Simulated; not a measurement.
# Hf2, a composed functional: a self-consistent calculation at fixed positions

Program: an electronic-structure code (development build), plane waves with its own PAW datasets. The cell matches entry 1539076 of the Crystallography Open Database, at 1.035 times its volume per atom.

## Input

Lengths are in Å, energies in eV and positions fractional. Keys for the starting density, mixing and convergence are left out.

```yaml
crystal:
  lattice:
    - [3.23365271, 0.0, 0.0]
    - [-1.61682635, 2.80042175, 0.0]
    - [0.0, 0.0, 5.10996846]
  atoms:
    - { symbol: Hf, position: [0.3333, 0.6667, 0.25] }
    - { symbol: Hf, position: [0.6666, 0.3333, 0.75] }
kpoints:
  mp_grid: { grid: [6, 6, 4], shift: [0.0, 0.0, 0.5] }
magnetization:
  spin_polarized: false
scf:
  occupations: { method: fermi_dirac }
  lower_state_search: "off"
hamiltonian:
  pseudopotentials: { kind: paw }
  xc: { exchange: pbe, correlation: lda }
basis:
  ecutwfc: 420
```

## Result

- Free energy: -31610.3329 eV per cell, -15805.1664 eV per atom (its zero depends on the PAW datasets)
- Energy extrapolated to zero smearing: -31610.2954 eV per cell
- Valence electrons: 52
- k-points at the start of the run: 26
- Spin: not polarised

Electrons near each atom are the smooth valence density's integral over a sphere (radii in Å: Hf 1.40). The spheres may overlap, only waves up to 11 Å⁻¹ are summed, and the values aren't ionic charges.

| Atom | Electrons |
|---|---|
| Hf 1 | 24.00 |
| Hf 2 | 24.00 |

Long-wave Fourier components of the smooth valence density, as its integral over the cell times exp(-iG·r), in electrons:

| h k l | d, Å | Re | Im |
|---|---|---|---|
| 1 0 0 | 2.800 | -16.6 | -0.01 |
| 1 -1 0 | 2.800 | -16.6 | -0.01 |
| 0 1 0 | 2.800 | -16.6 | 0.00 |
| 0 0 2 | 2.555 | -30.9 | 0.00 |
| 1 0 1 | 2.456 | -25.8 | -0.01 |
| 1 0 -1 | 2.456 | 25.8 | 0.01 |
| 1 -1 1 | 2.456 | 25.8 | 0.01 |
| 1 -1 -1 | 2.456 | -25.8 | -0.01 |
| 0 1 1 | 2.456 | 25.8 | 0.00 |
| 0 1 -1 | 2.456 | -25.8 | 0.00 |
| 1 0 2 | 1.887 | 11.4 | 0.00 |
| 1 0 -2 | 1.887 | 11.4 | 0.00 |
| 1 -1 2 | 1.887 | 11.4 | 0.00 |
| 1 -1 -2 | 1.887 | 11.4 | 0.00 |

This state isn't known to be the ground state.
